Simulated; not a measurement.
# Sr2CrO2Cl2, PBE with spin-orbit coupling: a self-consistent calculation at fixed positions

Program: an electronic-structure code (development build), plane waves with its own PAW datasets. The cell is a known structure type with other elements put in, at an estimated volume. It was generated, and needn't be a real material.

## Input

Lengths are in Å, energies in eV and positions fractional. Keys for the starting density, mixing and convergence are left out.

```yaml
crystal:
  lattice:
    - [0.0, 3.994554, 0.0]
    - [3.994554, 0.0, 0.0]
    - [1.997277, 1.997277, -7.847414]
  atoms:
    - { symbol: Sr, position: [0.3922, 0.3922, 0.2156] }
    - { symbol: Sr, position: [0.6078, 0.6078, 0.7844] }
    - { symbol: Cr, position: [0.0, 0.0, 0.0], spin: 3, spin_axis: [0.23947, 0.23947, -0.94091] }
    - { symbol: O, position: [0.5, 0.0, 0.0] }
    - { symbol: O, position: [0.0, 0.5, 0.0] }
    - { symbol: Cl, position: [0.1832, 0.1832, 0.6336] }
    - { symbol: Cl, position: [0.8168, 0.8168, 0.3664] }
kpoints:
  mp_grid: { grid: [5, 5, 3], shift: [0.0, 0.0, 0.5] }
magnetization:
  noncollinear: true
  spin_orbit: true
scf:
  occupations: { method: fermi_dirac }
hamiltonian:
  pseudopotentials: { kind: paw_fr }
  xc: pbe
total_charge: -2
basis:
  ecutwfc: 420
```

## Result

- Free energy: -13748.1492 eV per cell, -1964.0213 eV per atom (its zero depends on the PAW datasets)
- Energy extrapolated to zero smearing: -13748.0783 eV per cell
- Valence electrons: 62
- k-points at the start of the run: 24
- Spin: spinor wavefunctions
- Total spin moment of the cell: about (0.3, 0.3, -2.5) μB

Electrons near each atom are the smooth valence density's integral over a sphere (radii in Å: Sr 1.40, Cr 1.40, O 0.95, Cl 1.28). The spheres may overlap, only waves up to 11 Å⁻¹ are summed, and the values aren't ionic charges. The spin moments are the program's own, under a smooth weight round each atom that overlaps its neighbours', so an atom can show some of a neighbour's spin and they needn't add up to the total.

| Atom | Electrons | Spin moment (x, y, z), μB |
|---|---|---|
| Sr 1 | 8.29 | -0.01, -0.01, 0.05 |
| Sr 2 | 8.29 | -0.01, -0.01, 0.05 |
| Cr 3 | 14.07 | 0.24, 0.24, -2.35 |
| O 4 | 5.75 | 0.03, 0.03, -0.26 |
| O 5 | 5.75 | 0.03, 0.03, -0.26 |
| Cl 6 | 6.35 | 0.00, 0.00, 0.00 |
| Cl 7 | 6.35 | 0.00, 0.00, 0.00 |

Long-wave Fourier components of the smooth valence density, as its integral over the cell times exp(-iG·r), in electrons:

| h k l | d, Å | Re | Im |
|---|---|---|---|
| 0 0 1 | 7.847 | 20.0 | 0.00 |
| 0 0 2 | 3.924 | 9.14 | 0.00 |
| 0 1 0 | 3.871 | 5.34 | 0.00 |
| 0 1 1 | 3.871 | 5.34 | 0.00 |
| 1 0 0 | 3.871 | 5.34 | 0.00 |
| 1 0 1 | 3.871 | 5.34 | 0.00 |
| 0 1 2 | 3.175 | 6.97 | 0.00 |
| 0 1 -1 | 3.175 | 6.97 | 0.00 |
| 1 0 2 | 3.175 | 6.97 | 0.00 |
| 1 0 -1 | 3.175 | 6.97 | 0.00 |
| 1 1 1 | 2.825 | 15.5 | 0.00 |
| 1 -1 0 | 2.825 | 15.5 | 0.00 |
| 1 1 0 | 2.658 | -1.76 | 0.00 |
| 1 1 2 | 2.658 | -1.75 | 0.00 |

This state isn't known to be the ground state.
